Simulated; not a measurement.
# Tl2Sm2Ge2, r2SCAN: a self-consistent calculation at fixed positions

Program: an electronic-structure code (development build), plane waves with its own PAW datasets. The cell is a known structure type with other elements put in, then strained and with its atoms displaced. It was generated, and needn't be a real material.

## Input

Lengths are in Å, energies in eV and positions fractional. Keys for the starting density, mixing and convergence are left out.

```yaml
crystal:
  lattice:
    - [2.48974, 4.235859, -0.011509]
    - [-2.449076, 4.212382, 0.013436]
    - [-0.041672, 0.001858, 8.066084]
  atoms:
    - { symbol: Tl, position: [0.280064, 0.419297, 0.712995] }
    - { symbol: Tl, position: [0.701101, 0.697126, 0.208952] }
    - { symbol: Sm, position: [0.026225, 0.018617, 0.98806] }
    - { symbol: Sm, position: [0.95534, 0.037076, 0.444592] }
    - { symbol: Ge, position: [0.332427, 0.315557, 0.240036] }
    - { symbol: Ge, position: [0.642316, 0.685391, 0.758627] }
kpoints:
  mp_grid: { grid: [4, 4, 3], shift: [0.5, 0.0, 0.5] }
magnetization:
  spin_polarized: false
scf:
  occupations: { method: fermi_dirac }
  lower_state_search: standard
hamiltonian:
  pseudopotentials: { kind: paw }
  xc: r2scan
basis:
  ecutwfc: 500
```

## Result

- Free energy: -48030.7700 eV per cell, -8005.1283 eV per atom (its zero depends on the PAW datasets)
- Energy extrapolated to zero smearing: -48030.6154 eV per cell
- Valence electrons: 86
- k-points at the start of the run: 24
- Spin: not polarised

Electrons near each atom are the smooth valence density's integral over a sphere (radii in Å: Tl 1.40, Sm 1.40, Ge 1.40). The spheres may overlap, only waves up to 11 Å⁻¹ are summed, and the values aren't ionic charges.

| Atom | Electrons |
|---|---|
| Tl 1 | 11.38 |
| Tl 2 | 11.48 |
| Sm 3 | 13.64 |
| Sm 4 | 13.65 |
| Ge 5 | 12.91 |
| Ge 6 | 12.80 |

Long-wave Fourier components of the smooth valence density, as its integral over the cell times exp(-iG·r), in electrons:

| h k l | d, Å | Re | Im |
|---|---|---|---|
| 0 0 1 | 8.066 | 2.66 | -3.78 |
| 1 0 0 | 4.281 | 4.59 | -0.04 |
| 0 1 0 | 4.246 | 1.95 | 0.32 |
| 1 1 0 | 4.224 | -0.49 | -0.25 |
| 0 0 2 | 4.033 | -18.8 | 0.02 |
| 1 0 -1 | 3.795 | 0.60 | 2.63 |
| 0 1 1 | 3.771 | -7.59 | -3.23 |
| 1 0 1 | 3.768 | -0.91 | -3.74 |
| 0 1 -1 | 3.743 | 10.2 | 11.2 |
| 1 1 1 | 3.743 | 4.33 | -3.95 |
| 1 1 -1 | 3.741 | -7.52 | -9.10 |
| 1 0 -2 | 2.948 | 31.1 | -6.42 |
| 0 1 2 | 2.937 | 30.4 | 5.25 |
| 1 0 2 | 2.923 | 25.0 | 9.49 |

This state isn't known to be the ground state.
